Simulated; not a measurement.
# Yb4Cu4Si4, PBEsol: a self-consistent calculation at fixed positions

Program: an electronic-structure code (development build), plane waves with its own PAW datasets. The cell is strained, with displaced atoms. It was generated, and needn't be a real material.

## Input

Lengths are in Å, energies in eV and positions fractional. Keys for the starting density, mixing and convergence are left out.

```yaml
crystal:
  lattice:
    - [6.285857, 3.651076, 0.06521]
    - [-2.077625, 3.620486, 0.002013]
    - [2.15882, 3.67139, 7.304923]
  atoms:
    - { symbol: Yb, position: [0.998981, 0.967791, 0.001719] }
    - { symbol: Yb, position: [0.518859, 0.459945, 0.994225] }
    - { symbol: Yb, position: [0.259756, 0.254327, 0.494388] }
    - { symbol: Yb, position: [0.774274, 0.77016, 0.489716] }
    - { symbol: Cu, position: [0.048806, 0.391533, 0.258497] }
    - { symbol: Cu, position: [0.541035, 0.884025, 0.253178] }
    - { symbol: Cu, position: [0.454883, 0.119482, 0.751263] }
    - { symbol: Cu, position: [0.976105, 0.602491, 0.740128] }
    - { symbol: Si, position: [0.273072, 0.624847, 0.753681] }
    - { symbol: Si, position: [0.801158, 0.121805, 0.746755] }
    - { symbol: Si, position: [0.210965, 0.910072, 0.251016] }
    - { symbol: Si, position: [0.717754, 0.389098, 0.25474] }
kpoints:
  mp_grid: { grid: [3, 5, 3], shift: [0.5, 0.0, 0.0] }
magnetization:
  spin_polarized: false
scf:
  occupations: { method: cold, width: 0.0378 }
  lower_state_search: "off"
hamiltonian:
  pseudopotentials: { kind: paw }
  xc: pbesol
basis:
  ecutwfc: 420
```

## Result

- Free energy: -83552.8254 eV per cell, -6962.7355 eV per atom (its zero depends on the PAW datasets)
- Energy extrapolated to zero smearing: -83552.8242 eV per cell
- Valence electrons: 188
- k-points at the start of the run: 23
- Spin: not polarised

Electrons near each atom are the smooth valence density's integral over a sphere (radii in Å: Yb 1.40, Cu 1.40, Si 1.40). The spheres may overlap, only waves up to 11 Å⁻¹ are summed, and the values aren't ionic charges.

| Atom | Electrons |
|---|---|
| Yb 1 | 22.10 |
| Yb 2 | 22.08 |
| Yb 3 | 22.10 |
| Yb 4 | 22.10 |
| Cu 5 | 18.81 |
| Cu 6 | 18.74 |
| Cu 7 | 18.65 |
| Cu 8 | 18.88 |
| Si 9 | 3.46 |
| Si 10 | 3.41 |
| Si 11 | 3.46 |
| Si 12 | 3.42 |

Long-wave Fourier components of the smooth valence density, as its integral over the cell times exp(-iG·r), in electrons:

| h k l | d, Å | Re | Im |
|---|---|---|---|
| 0 0 1 | 7.270 | -2.37 | -1.66 |
| 1 0 1 | 6.548 | -1.43 | 2.71 |
| 1 0 0 | 6.455 | 3.07 | -0.75 |
| 1 0 2 | 4.066 | 0.97 | 2.27 |
| 0 1 1 | 4.013 | 2.12 | -2.74 |
| 0 1 0 | 4.011 | 0.69 | -2.02 |
| 1 0 -1 | 4.000 | -5.15 | 2.53 |
| 0 0 2 | 3.635 | 3.00 | 5.33 |
| 2 0 1 | 3.634 | 37.1 | -7.28 |
| 1 1 1 | 3.628 | 41.8 | 2.99 |
| 1 -1 0 | 3.612 | 31.5 | -9.93 |
| 2 0 2 | 3.274 | -45.8 | 4.62 |
| 1 1 2 | 3.259 | 50.9 | 7.89 |
| 1 -1 1 | 3.245 | 43.9 | -12.2 |

This state isn't known to be the ground state.
